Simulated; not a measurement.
# SeCa, a composed functional: a self-consistent calculation at fixed positions

Program: an electronic-structure code (development build), plane waves with its own PAW datasets. The cell is a known structure type with other elements put in, at an estimated volume, with no exact symmetry. It was generated, and needn't be a real material.

## Input

Lengths are in Å, energies in eV and positions fractional. Keys for the starting density, mixing and convergence are left out.

```yaml
crystal:
  lattice:
    - [-0.04869431, 2.83316028, 2.95452788]
    - [2.71726024, 0.00077015, 2.90506342]
    - [2.82016214, 2.88659871, -0.10213176]
  atoms:
    - { symbol: Se, position: [0.019431, 0.950172, 0.006039] }
    - { symbol: Ca, position: [0.504733, 0.459521, 0.532873] }
kpoints:
  mp_grid: { grid: [5, 6, 5], shift: [0.0, 0.5, 0.0] }
magnetization:
  spin_polarized: false
scf:
  occupations: { method: gaussian, width: 0.0867 }
  lower_state_search: "off"
hamiltonian:
  pseudopotentials: { kind: paw }
  xc: { exchange: r2scan, correlation: pbe }
basis:
  ecutwfc: 500
```

## Result

- Free energy: -7304.0107 eV per cell, -3652.0053 eV per atom (its zero depends on the PAW datasets)
- Energy extrapolated to zero smearing: -7304.0107 eV per cell
- Valence electrons: 26
- k-points at the start of the run: 75
- Spin: not polarised

Electrons near each atom are the smooth valence density's integral over a sphere (radii in Å: Se 1.40, Ca 1.40). The spheres may overlap, only waves up to 11 Å⁻¹ are summed, and the values aren't ionic charges.

| Atom | Electrons |
|---|---|
| Se 1 | 15.26 |
| Ca 2 | 8.49 |

Long-wave Fourier components of the smooth valence density, as its integral over the cell times exp(-iG·r), in electrons:

| h k l | d, Å | Re | Im |
|---|---|---|---|
| 0 0 1 | 3.418 | 5.85 | 0.83 |
| 1 0 0 | 3.334 | 5.57 | -1.26 |
| 1 1 1 | 3.263 | 5.46 | 1.67 |
| 0 1 0 | 3.258 | 5.21 | 2.06 |
| 1 1 0 | 2.977 | 16.2 | 3.32 |
| 1 0 1 | 2.859 | 15.7 | -2.95 |
| 0 1 1 | 2.790 | 15.3 | 3.10 |
| 1 0 -1 | 2.091 | 11.8 | -0.02 |
| 0 1 -1 | 2.080 | 11.0 | 4.45 |
| 2 1 1 | 2.045 | 11.6 | 0.20 |
| 1 1 2 | 2.015 | 11.3 | 0.22 |
| 1 2 1 | 1.985 | 10.3 | 4.40 |
| 1 -1 0 | 1.978 | 10.3 | -4.20 |
| 1 1 -1 | 1.817 | 3.97 | 0.28 |

This state isn't known to be the ground state.
